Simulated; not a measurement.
# Nb2B2O8, a composed functional: a self-consistent calculation at fixed positions

Program: an electronic-structure code (development build), plane waves with its own PAW datasets. The cell is a slab in vacuum. It was generated, and needn't be a real material.

## Input

Lengths are in Å, energies in eV and positions fractional. Keys for the starting density, mixing and convergence are left out.

```yaml
crystal:
  lattice:
    - [5.191772, 0.0, 0.0]
    - [-1.614865, -4.97851, 0.0]
    - [0.0, 0.0, 11.356218]
  atoms:
    - { symbol: Nb, position: [0.39383, 0.673155, 0.326275], spin: 1.0 }
    - { symbol: Nb, position: [0.220599, 0.802887, 0.038646], spin: 1.0 }
    - { symbol: B, position: [0.914918, 0.00807, 0.2322] }
    - { symbol: B, position: [0.560872, 0.388502, 0.149712] }
    - { symbol: O, position: [0.958641, 0.030315, 0.095931] }
    - { symbol: O, position: [0.825134, 0.497487, 0.07891] }
    - { symbol: O, position: [0.122124, 0.803711, 0.233561] }
    - { symbol: O, position: [0.478631, 0.146661, 0.078783] }
    - { symbol: O, position: [0.574996, 0.357615, 0.256785] }
    - { symbol: O, position: [0.078634, 0.247556, 0.296688] }
    - { symbol: O, position: [0.412818, 0.619258, 0.117733] }
    - { symbol: O, position: [0.728624, 0.891514, 0.286557] }
kpoints:
  mp_grid: { grid: [4, 4, 1], shift: [0.0, 0.5, 0.0] }
magnetization:
  spin_polarized: true
scf:
  occupations: { method: fermi_dirac, width: 0.0167 }
hamiltonian:
  pseudopotentials: { kind: paw }
  xc: { exchange: { b88: 0.89, rpw86: 0.11 }, correlation: pbe }
basis:
  ecutwfc: 420
```

## Result

- Free energy: -14001.2951 eV per cell, -1166.7746 eV per atom (its zero depends on the PAW datasets)
- Energy extrapolated to zero smearing: -14001.2916 eV per cell
- Valence electrons: 80
- k-points at the start of the run: 8
- Spin: collinear
- Total spin moment of the cell: about 0.0 μB

Electrons near each atom are the smooth valence density's integral over a sphere (radii in Å: Nb 1.40, B 1.15, O 0.95). The spheres may overlap, only waves up to 11 Å⁻¹ are summed, and the values aren't ionic charges. The spin moments are the program's own, from other spheres that don't overlap.

| Atom | Electrons | Spin moment, μB |
|---|---|---|
| Nb 1 | 11.42 | 0.25 |
| Nb 2 | 11.67 | 0.06 |
| B 3 | 5.70 | 0.00 |
| B 4 | 5.49 | 0.00 |
| O 5 | 5.61 | -0.21 |
| O 6 | 5.60 | -0.23 |
| O 7 | 5.64 | -0.06 |
| O 8 | 5.79 | -0.04 |
| O 9 | 5.94 | -0.05 |
| O 10 | 5.65 | -0.17 |
| O 11 | 5.80 | 0.00 |
| O 12 | 6.19 | -0.01 |

Long-wave Fourier components of the smooth valence density, as the integral over the cell of the density times exp(-iG·r), in electrons:

| h k l | d, Å | Re | Im |
|---|---|---|---|
| 0 0 1 | 11.356 | 25.2 | -55.2 |
| 0 0 2 | 5.678 | -11.8 | -14.5 |
| 0 1 0 | 4.979 | 0.98 | 12.9 |
| 1 0 0 | 4.939 | -4.95 | -9.16 |
| 0 1 1 | 4.560 | 10.2 | 3.99 |
| 0 1 -1 | 4.560 | -3.88 | 2.94 |
| 1 0 1 | 4.529 | -1.69 | 0.56 |
| 1 0 -1 | 4.529 | 5.38 | -8.14 |
| 1 -1 0 | 4.216 | -1.62 | 1.03 |
| 1 -1 1 | 3.953 | -1.60 | -17.5 |
| 1 -1 -1 | 3.953 | -12.1 | -9.71 |
| 0 0 3 | 3.785 | 15.4 | -5.48 |
| 0 1 2 | 3.743 | 0.70 | -0.40 |
| 0 1 -2 | 3.743 | 2.87 | 3.02 |

This state isn't known to be the ground state.
